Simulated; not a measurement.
# BaYb2NiH5, PBE +U: a self-consistent calculation at fixed positions

Program: an electronic-structure code (development build), plane waves with its own PAW datasets. The cell is a known structure type with other elements put in, then strained and with its atoms displaced. It was generated, and needn't be a real material.

## Input

Lengths are in Å, energies in eV and positions fractional. Keys for the starting density, mixing and convergence are left out.

```yaml
crystal:
  lattice:
    - [-0.024617, 5.772622, 0.049403]
    - [3.750278, -0.016154, 0.037563]
    - [1.807461, 2.830447, -5.550599]
  atoms:
    - { symbol: Ba, position: [0.498583, 0.479093, 0.018113] }
    - { symbol: Yb, position: [0.202687, 0.715706, 0.587744] }
    - { symbol: Yb, position: [0.814191, 0.286776, 0.399144] }
    - { symbol: Ni, position: [0.006828, 0.053565, 0.002029] }
    - { symbol: H, position: [0.382071, 0.147394, 0.680589] }
    - { symbol: H, position: [0.895806, 0.160098, 0.682745] }
    - { symbol: H, position: [0.658144, 0.864577, 0.294692] }
    - { symbol: H, position: [0.046867, 0.844725, 0.334633] }
    - { symbol: H, position: [0.015147, 0.491793, 0.992399] }
kpoints:
  mp_grid: { grid: [4, 5, 3], shift: [0.0, 0.0, 0.0] }
magnetization:
  spin_polarized: true
scf:
  occupations: { method: fermi_dirac }
hamiltonian:
  pseudopotentials: { kind: paw }
  xc: pbe
  hubbard:
    projectors: all-electron-ortho-atomic
    sites:
      - { species: Ni, l: d, u_eff: 3.81 }
      - { species: Yb, l: f, u_eff: 6.58 }
basis:
  ecutwfc: 420
```

## Result

- Free energy: -39458.4508 eV per cell, -4384.2723 eV per atom (its zero depends on the PAW datasets)
- Energy extrapolated to zero smearing: -39458.4159 eV per cell
- Valence electrons: 81
- k-points at the start of the run: 31
- Spin: collinear, with every site's spin moment under 0.01 μB

Electrons near each atom are the smooth valence density's integral over a sphere (radii in Å: Ba 1.40, Yb 1.40, Ni 1.38, H 0.66). The spheres may overlap, only waves up to 11 Å⁻¹ are summed, and the values aren't ionic charges.

| Atom | Electrons |
|---|---|
| Ba 1 | 7.41 |
| Yb 2 | 22.21 |
| Yb 3 | 22.30 |
| Ni 4 | 17.68 |
| H 5 | 0.63 |
| H 6 | 0.65 |
| H 7 | 0.64 |
| H 8 | 0.66 |
| H 9 | 0.68 |

Long-wave Fourier components of the smooth valence density, as its integral over the cell times exp(-iG·r), in electrons:

| h k l | d, Å | Re | Im |
|---|---|---|---|
| 0 0 1 | 5.593 | -12.1 | -2.40 |
| 1 0 0 | 5.166 | 25.3 | -1.13 |
| 1 0 1 | 5.093 | 20.8 | -0.67 |
| 0 1 0 | 3.577 | 2.61 | -5.61 |
| 0 1 1 | 3.534 | -2.79 | -5.70 |
| 1 -1 0 | 3.157 | -16.9 | 5.30 |
| 1 0 -1 | 3.157 | -17.1 | 1.77 |
| 1 1 1 | 3.132 | -17.5 | -4.70 |
| 1 0 2 | 3.107 | -14.1 | -0.95 |
| 2 0 1 | 2.886 | 46.6 | -4.06 |
| 0 0 2 | 2.796 | 26.9 | -0.02 |
| 1 1 0 | 2.763 | 40.7 | -5.68 |
| 1 -1 1 | 2.758 | 42.8 | 2.79 |
| 1 -1 -1 | 2.741 | 38.0 | 2.61 |

This state isn't known to be the ground state.
